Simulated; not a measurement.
# V3As, ωPBEh: a self-consistent calculation at fixed positions

Program: an electronic-structure code (development build), plane waves with its own PAW datasets. The cell is a known structure type with other elements put in, at an estimated volume. It was generated, and needn't be a real material.

## Input

Lengths are in Å, energies in eV and positions fractional. Keys for the starting density, mixing and convergence are left out.

```yaml
crystal:
  lattice:
    - [4.027184, 0.0, 0.0]
    - [0.0, 4.027184, 0.0]
    - [0.0, 0.0, 4.027184]
  atoms:
    - { symbol: V, position: [0.0, 0.5, 0.5] }
    - { symbol: V, position: [0.5, 0.0, 0.5] }
    - { symbol: V, position: [0.5, 0.5, 0.0] }
    - { symbol: As, position: [0.0, 0.0, 0.0] }
kpoints:
  mp_grid: { grid: [3, 3, 3], shift: [0, 0, 0] }
magnetization:
  spin_polarized: false
scf:
  occupations: { method: fermi_dirac }
hamiltonian:
  pseudopotentials: { kind: paw }
  xc: wpbeh
basis:
  ecutwfc: 420
```

## Result

The hybrid ran on the mesh above. Its free energy and density were then corrected to a 5×5×5 mesh, by adding the change that a PBE run showed between the two meshes.

- Free energy: -13592.7973 eV per cell, -3398.1993 eV per atom (its zero depends on the PAW datasets)
- Valence electrons: 54
- k-points at the start of the run: 4
- Spin: not polarised

Electrons near each atom are the smooth valence density's integral over a sphere (radii in Å: V 1.40, As 1.40). The spheres may overlap, only waves up to 11 Å⁻¹ are summed, and the values aren't ionic charges.

| Atom | Electrons |
|---|---|
| V 1 | 12.01 |
| V 2 | 12.01 |
| V 3 | 12.01 |
| As 4 | 14.13 |

Long-wave Fourier components of the smooth valence density, as its integral over the cell times exp(-iG·r), in electrons:

| h k l | d, Å | Re | Im |
|---|---|---|---|
| 0 0 1 | 4.027 | 1.73 | 0.00 |
| 0 1 0 | 4.027 | 1.73 | 0.00 |
| 1 0 0 | 4.027 | 1.73 | 0.00 |
| 0 1 1 | 2.848 | 1.81 | 0.00 |
| 0 1 -1 | 2.848 | 1.81 | 0.00 |
| 1 0 1 | 2.848 | 1.81 | 0.00 |
| 1 0 -1 | 2.848 | 1.81 | 0.00 |
| 1 1 0 | 2.848 | 1.81 | 0.00 |
| 1 -1 0 | 2.848 | 1.81 | 0.00 |
| 1 1 1 | 2.325 | 28.1 | 0.00 |
| 1 1 -1 | 2.325 | 28.1 | 0.00 |
| 1 -1 1 | 2.325 | 28.1 | 0.00 |
| 1 -1 -1 | 2.325 | 28.1 | 0.00 |
| 0 0 2 | 2.014 | 24.2 | 0.00 |

This state isn't known to be the ground state.
